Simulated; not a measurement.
# F6Cr2Cs2, r2SCAN: a self-consistent calculation at fixed positions

Program: an electronic-structure code (development build), plane waves with its own PAW datasets. The cell is a known structure type with other elements put in, then strained and with its atoms displaced. It was generated, and needn't be a real material.

## Input

Lengths are in Å, energies in eV and positions fractional. Keys for the starting density, mixing and convergence are left out.

```yaml
crystal:
  lattice:
    - [-3.10648, 3.13792, 4.129374]
    - [3.095962, -3.097125, 4.090661]
    - [3.104049, 3.094694, -4.098596]
  atoms:
    - { symbol: F, position: [0.754017, 0.222652, 0.459011] }
    - { symbol: F, position: [0.257185, 0.753657, 0.496509] }
    - { symbol: Cr, position: [0.451201, 0.991873, 0.456234] }
    - { symbol: Cr, position: [0.013796, 0.51568, 0.494083] }
    - { symbol: Cs, position: [0.21943, 0.224057, 0.983618] }
    - { symbol: Cs, position: [0.764212, 0.752759, 0.047043] }
    - { symbol: F, position: [0.729883, 0.233765, 0.946018] }
    - { symbol: F, position: [0.232792, 0.258256, 0.503169] }
    - { symbol: F, position: [0.265168, 0.746108, 0.038462] }
    - { symbol: F, position: [0.766914, 0.704284, 0.50932] }
kpoints:
  mp_grid: { grid: [4, 4, 4], shift: [0.0, 0.0, 0.0] }
magnetization:
  spin_polarized: false
scf:
  occupations: { method: fermi_dirac }
  lower_state_search: "off"
hamiltonian:
  pseudopotentials: { kind: paw }
  xc: r2scan
basis:
  ecutwfc: 500
```

## Result

- Free energy: -22999.9413 eV per cell, -2299.9941 eV per atom (its zero depends on the PAW datasets)
- Energy extrapolated to zero smearing: -22999.7089 eV per cell
- Valence electrons: 88
- k-points at the start of the run: 36
- Spin: not polarised

Electrons near each atom are the smooth valence density's integral over a sphere (radii in Å: F 0.96, Cr 1.40, Cs 1.40). The spheres may overlap, only waves up to 11 Å⁻¹ are summed, and the values aren't ionic charges.

| Atom | Electrons |
|---|---|
| F 1 | 6.72 |
| F 2 | 6.77 |
| Cr 3 | 13.44 |
| Cr 4 | 13.28 |
| Cs 5 | 6.73 |
| Cs 6 | 6.74 |
| F 7 | 6.71 |
| F 8 | 6.73 |
| F 9 | 6.77 |
| F 10 | 6.74 |

Long-wave Fourier components of the smooth valence density, as its integral over the cell times exp(-iG·r), in electrons:

| h k l | d, Å | Re | Im |
|---|---|---|---|
| 1 0 0 | 4.990 | 1.97 | -4.35 |
| 1 0 -1 | 4.956 | -0.79 | 1.83 |
| 0 1 0 | 4.944 | 0.67 | 1.59 |
| 0 1 -1 | 4.943 | -1.60 | 1.12 |
| 1 -1 0 | 4.397 | -24.7 | -2.68 |
| 0 0 1 | 4.394 | -24.8 | -5.09 |
| 1 1 -1 | 4.110 | 24.3 | -0.05 |
| 1 -1 1 | 3.116 | 14.0 | 6.61 |
| 1 -1 -1 | 3.100 | 14.2 | -0.74 |
| 2 0 -1 | 3.016 | -13.3 | -4.04 |
| 1 1 0 | 3.009 | -12.8 | -2.29 |
| 1 1 -2 | 2.994 | -13.9 | -2.58 |
| 0 2 -1 | 2.989 | -13.8 | 4.45 |
| 2 -1 0 | 2.646 | 4.38 | 4.86 |

This state isn't known to be the ground state.
